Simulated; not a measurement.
# Br2O2Sc2, a composed functional: a self-consistent calculation at fixed positions

Program: an electronic-structure code (development build), plane waves with its own PAW datasets. The cell is disordered. It was generated, and needn't be a real material.

## Input

Lengths are in Å, energies in eV and positions fractional. Keys for the starting density, mixing and convergence are left out.

```yaml
crystal:
  lattice:
    - [5.932681, -0.013865, 0.290877]
    - [-0.408859, 5.313894, -0.029884]
    - [-0.914623, 0.376598, 4.241814]
  atoms:
    - { symbol: Br, position: [0.686404, 0.127979, 0.440133] }
    - { symbol: Br, position: [0.48606, 0.888483, 0.920742] }
    - { symbol: O, position: [0.493519, 0.471429, 0.160295] }
    - { symbol: O, position: [0.415747, 0.559928, 0.571528] }
    - { symbol: Sc, position: [0.947786, 0.650277, 0.461002] }
    - { symbol: Sc, position: [0.090554, 0.190498, 0.038862] }
kpoints:
  mp_grid: { grid: [3, 4, 4], shift: [0.0, 0.5, 0.5] }
magnetization:
  spin_polarized: false
scf:
  occupations: { method: fermi_dirac }
  lower_state_search: "off"
hamiltonian:
  pseudopotentials: { kind: paw }
  xc: { exchange: { slater: 0.16, b88: 0.84 }, correlation: pbe }
basis:
  ecutwfc: 420
```

## Result

- Free energy: -10926.6810 eV per cell, -1821.1135 eV per atom (its zero depends on the PAW datasets)
- Energy extrapolated to zero smearing: -10926.5645 eV per cell
- Valence electrons: 48
- k-points at the start of the run: 24
- Spin: not polarised

Electrons near each atom are the smooth valence density's integral over a sphere (radii in Å: Br 1.40, O 0.95, Sc 1.40). The spheres may overlap, only waves up to 11 Å⁻¹ are summed, and the values aren't ionic charges.

| Atom | Electrons |
|---|---|
| Br 1 | 6.02 |
| Br 2 | 5.99 |
| O 3 | 5.31 |
| O 4 | 5.27 |
| Sc 5 | 9.18 |
| Sc 6 | 9.19 |

Long-wave Fourier components of the smooth valence density, as the integral over the cell of the density times exp(-iG·r), in electrons:

| h k l | d, Å | Re | Im |
|---|---|---|---|
| 1 0 0 | 5.849 | -1.87 | -0.45 |
| 0 1 0 | 5.293 | -4.87 | -0.37 |
| 0 0 1 | 4.282 | -2.04 | -5.40 |
| 1 -1 0 | 4.058 | 4.61 | 4.47 |
| 1 1 0 | 3.804 | 1.17 | -0.21 |
| 1 0 -1 | 3.744 | -3.52 | -5.40 |
| 0 1 1 | 3.478 | 4.37 | -6.64 |
| 1 -1 -1 | 3.239 | 10.5 | 10.3 |
| 1 0 1 | 3.224 | 0.54 | -8.38 |
| 0 1 -1 | 3.198 | 10.8 | -11.7 |
| 2 0 0 | 2.924 | 14.6 | 0.98 |
| 1 1 -1 | 2.902 | -2.23 | -11.5 |
| 1 1 1 | 2.789 | 1.05 | -14.0 |
| 1 -1 1 | 2.719 | 3.77 | 2.50 |

This state isn't known to be the ground state.
